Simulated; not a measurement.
# BO3, r2SCANh: a self-consistent calculation at fixed positions

Program: an electronic-structure code (development build), plane waves with its own PAW datasets. The system is an isolated atom, molecule or cluster in a periodic box.

## Input

Lengths are in Å, energies in eV and positions fractional. Keys for the starting density, mixing and convergence are left out.

```yaml
crystal:
  lattice:
    - [9.091497, 0.0, 0.0]
    - [0.0, 9.942081, 0.0]
    - [0.0, 0.0, 9.873477]
  atoms:
    - { symbol: B, position: [0.537988722, 0.468341093, 0.516629892] }
    - { symbol: O, position: [0.559769025, 0.597432539, 0.456323712] }
    - { symbol: O, position: [0.466332017, 0.402567461, 0.40536465] }
    - { symbol: O, position: [0.440230975, 0.486129023, 0.59463535] }
kpoints:
  mp_grid: { grid: [1, 1, 1], shift: [0, 0, 0] }
magnetization:
  spin_polarized: false
scf:
  occupations: { method: fermi_dirac }
hamiltonian:
  pseudopotentials: { kind: paw }
  xc: r2scanh
total_charge: 1
basis:
  ecutwfc: 500
```

## Result

- Free energy: -1840.7346 eV per cell, -460.1836 eV per atom (its zero depends on the PAW datasets)
- Valence electrons: 20
- k-points at the start of the run: 1
- Spin: not polarised

Electrons near each atom are the smooth valence density's integral over a sphere (radii in Å: B 1.15, O 0.95). The spheres may overlap, only waves up to 11 Å⁻¹ are summed, and the values aren't ionic charges.

| Atom | Electrons |
|---|---|
| B 1 | 5.63 |
| O 2 | 5.31 |
| O 3 | 5.29 |
| O 4 | 5.65 |

Long-wave Fourier components of the smooth valence density, as its integral over the cell times exp(-iG·r), in electrons:

| h k l | d, Å | Re | Im |
|---|---|---|---|
| 0 1 0 | 9.942 | -17.2 | -0.87 |
| 0 0 1 | 9.873 | -17.1 | -1.31 |
| 1 0 0 | 9.091 | -18.2 | -0.82 |
| 0 1 1 | 7.006 | 14.1 | 0.78 |
| 0 1 -1 | 7.006 | 15.3 | -0.15 |
| 1 1 0 | 6.709 | 13.8 | 1.90 |
| 1 -1 0 | 6.709 | 17.6 | 0.02 |
| 1 0 1 | 6.688 | 16.6 | 1.63 |
| 1 0 -1 | 6.688 | 14.5 | -0.97 |
| 1 1 1 | 5.549 | -12.1 | -0.87 |
| 1 1 -1 | 5.549 | -11.3 | -0.97 |
| 1 -1 1 | 5.549 | -16.6 | -1.16 |
| 1 -1 -1 | 5.549 | -13.5 | 1.00 |
| 0 2 0 | 4.971 | 10.5 | 1.55 |

A later search on this cell and these settings reached a state 32 meV per atom lower, so the state above isn't the ground state.
